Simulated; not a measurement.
# PC2H3, PBEsol: a self-consistent calculation at fixed positions

Program: an electronic-structure code (development build), plane waves with its own PAW datasets. The system is an isolated atom, molecule or cluster in a periodic box.

## Input

Lengths are in Å, energies in eV and positions fractional. Keys for the starting density, mixing and convergence are left out.

```yaml
crystal:
  lattice:
    - [12.908039, 0.0, 0.0]
    - [0.0, 11.16052, 0.0]
    - [0.0, 0.0, 11.564525]
  atoms:
    - { symbol: P, position: [0.372256199, 0.488406893, 0.584496773] }
    - { symbol: C, position: [0.472591439, 0.500873495, 0.540764865] }
    - { symbol: C, position: [0.578403816, 0.516915093, 0.491232173] }
    - { symbol: H, position: [0.627743801, 0.564523268, 0.558380269] }
    - { symbol: H, position: [0.576785467, 0.569455764, 0.415503227] }
    - { symbol: H, position: [0.614352218, 0.430544236, 0.486098665] }
kpoints:
  mp_grid: { grid: [1, 1, 1], shift: [0.0, 0.0, 0.0] }
magnetization:
  spin_polarized: false
scf:
  occupations: { method: fermi_dirac }
  lower_state_search: "off"
hamiltonian:
  pseudopotentials: { kind: paw }
  xc: pbesol
basis:
  ecutwfc: 420
```

## Result

- Free energy: -1277.4420 eV per cell, -212.9070 eV per atom (its zero depends on the PAW datasets)
- Energy extrapolated to zero smearing: -1277.4420 eV per cell
- Valence electrons: 16
- k-points at the start of the run: 1
- Spin: not polarised

Electrons near each atom are the smooth valence density's integral over a sphere (radii in Å: P 1.39, C 1.06, H 0.66). The spheres may overlap, only waves up to 11 Å⁻¹ are summed, and the values aren't ionic charges.

| Atom | Electrons |
|---|---|
| P 1 | 5.41 |
| C 2 | 4.43 |
| C 3 | 4.66 |
| H 4 | 0.81 |
| H 5 | 0.90 |
| H 6 | 0.88 |

Long-wave Fourier components of the smooth valence density, as its integral over the cell times exp(-iG·r), in electrons:

| h k l | d, Å | Re | Im |
|---|---|---|---|
| 1 0 0 | 12.908 | -12.8 | -0.55 |
| 0 0 1 | 11.565 | -14.3 | 2.94 |
| 0 1 0 | 11.161 | -14.9 | 0.45 |
| 1 0 1 | 8.613 | 13.5 | -2.05 |
| 1 0 -1 | 8.613 | 9.66 | 2.15 |
| 1 1 0 | 8.442 | 11.4 | 0.09 |
| 1 -1 0 | 8.442 | 12.6 | 0.97 |
| 0 1 1 | 8.031 | 13.6 | -3.18 |
| 0 1 -1 | 8.031 | 13.2 | 2.32 |
| 1 1 1 | 6.819 | -12.3 | 2.20 |
| 1 1 -1 | 6.819 | -8.40 | -1.51 |
| 1 -1 1 | 6.819 | -13.0 | 1.62 |
| 1 -1 -1 | 6.819 | -9.74 | -2.56 |
| 2 0 0 | 6.454 | 5.86 | -0.16 |

This state isn't known to be the ground state.
